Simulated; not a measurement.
# Ag2Sc2O4, r2SCAN: a self-consistent calculation at fixed positions

Program: an electronic-structure code (development build), plane waves with its own PAW datasets. The cell matches entry 1509495 of the Crystallography Open Database, at 1.048 times its volume per atom. It carries a charge of -2 e.

## Input

Lengths are in Å, energies in eV and positions fractional. Keys for the starting density, mixing and convergence are left out.

```yaml
crystal:
  lattice:
    - [1.641015, 2.84232, 0.0]
    - [-1.641015, 2.84232, 0.0]
    - [0.0, 0.0, 12.574142]
  atoms:
    - { symbol: Ag, position: [0.3333, 0.3334, 0.25] }
    - { symbol: Ag, position: [0.6666, 0.6667, 0.75] }
    - { symbol: Sc, position: [0.0, 0.0, 0.0] }
    - { symbol: Sc, position: [0.0, 0.0, 0.5] }
    - { symbol: O, position: [0.3333, 0.3334, 0.0818] }
    - { symbol: O, position: [0.6666, 0.6667, 0.5818] }
    - { symbol: O, position: [0.3333, 0.3334, 0.4182] }
    - { symbol: O, position: [0.6667, 0.6667, 0.9182] }
kpoints:
  mp_grid: { grid: [6, 6, 2], shift: [0.0, 0.0, 0.5] }
magnetization:
  spin_polarized: false
scf:
  occupations: { method: fermi_dirac }
  lower_state_search: "off"
hamiltonian:
  pseudopotentials: { kind: paw }
  xc: r2scan
total_charge: -2
basis:
  ecutwfc: 500
```

## Result

- Free energy: -21749.3106 eV per cell, -2718.6638 eV per atom (its zero depends on the PAW datasets)
- Energy extrapolated to zero smearing: -21749.2512 eV per cell
- Valence electrons: 86
- k-points at the start of the run: 36
- Spin: not polarised

Electrons near each atom are the smooth valence density's integral over a sphere (radii in Å: Ag 1.40, Sc 1.40, O 0.95). The spheres may overlap, only waves up to 11 Å⁻¹ are summed, and the values aren't ionic charges.

| Atom | Electrons |
|---|---|
| Ag 1 | 18.26 |
| Ag 2 | 18.26 |
| Sc 3 | 10.03 |
| Sc 4 | 10.03 |
| O 5 | 5.79 |
| O 6 | 5.79 |
| O 7 | 5.79 |
| O 8 | 5.79 |

Long-wave Fourier components of the smooth valence density, as the integral over the cell of the density times exp(-iG·r), in electrons:

| h k l | d, Å | Re | Im |
|---|---|---|---|
| 0 0 2 | 6.287 | -3.95 | 0.00 |
| 0 0 4 | 3.143 | 31.0 | 0.00 |
| 0 1 0 | 2.842 | -8.93 | 0.01 |
| 1 0 0 | 2.842 | -8.93 | -0.01 |
| 1 1 0 | 2.842 | -8.93 | 0.00 |
| 0 1 1 | 2.772 | -27.9 | 0.01 |
| 0 1 -1 | 2.772 | 27.9 | -0.01 |
| 1 0 1 | 2.772 | -27.9 | -0.01 |
| 1 0 -1 | 2.772 | 27.9 | 0.01 |
| 1 1 1 | 2.772 | 27.9 | 0.00 |
| 1 1 -1 | 2.772 | -27.9 | 0.00 |
| 0 1 2 | 2.590 | 18.0 | 0.00 |
| 0 1 -2 | 2.590 | 18.0 | 0.00 |
| 1 0 2 | 2.590 | 18.0 | 0.00 |

This state isn't known to be the ground state.
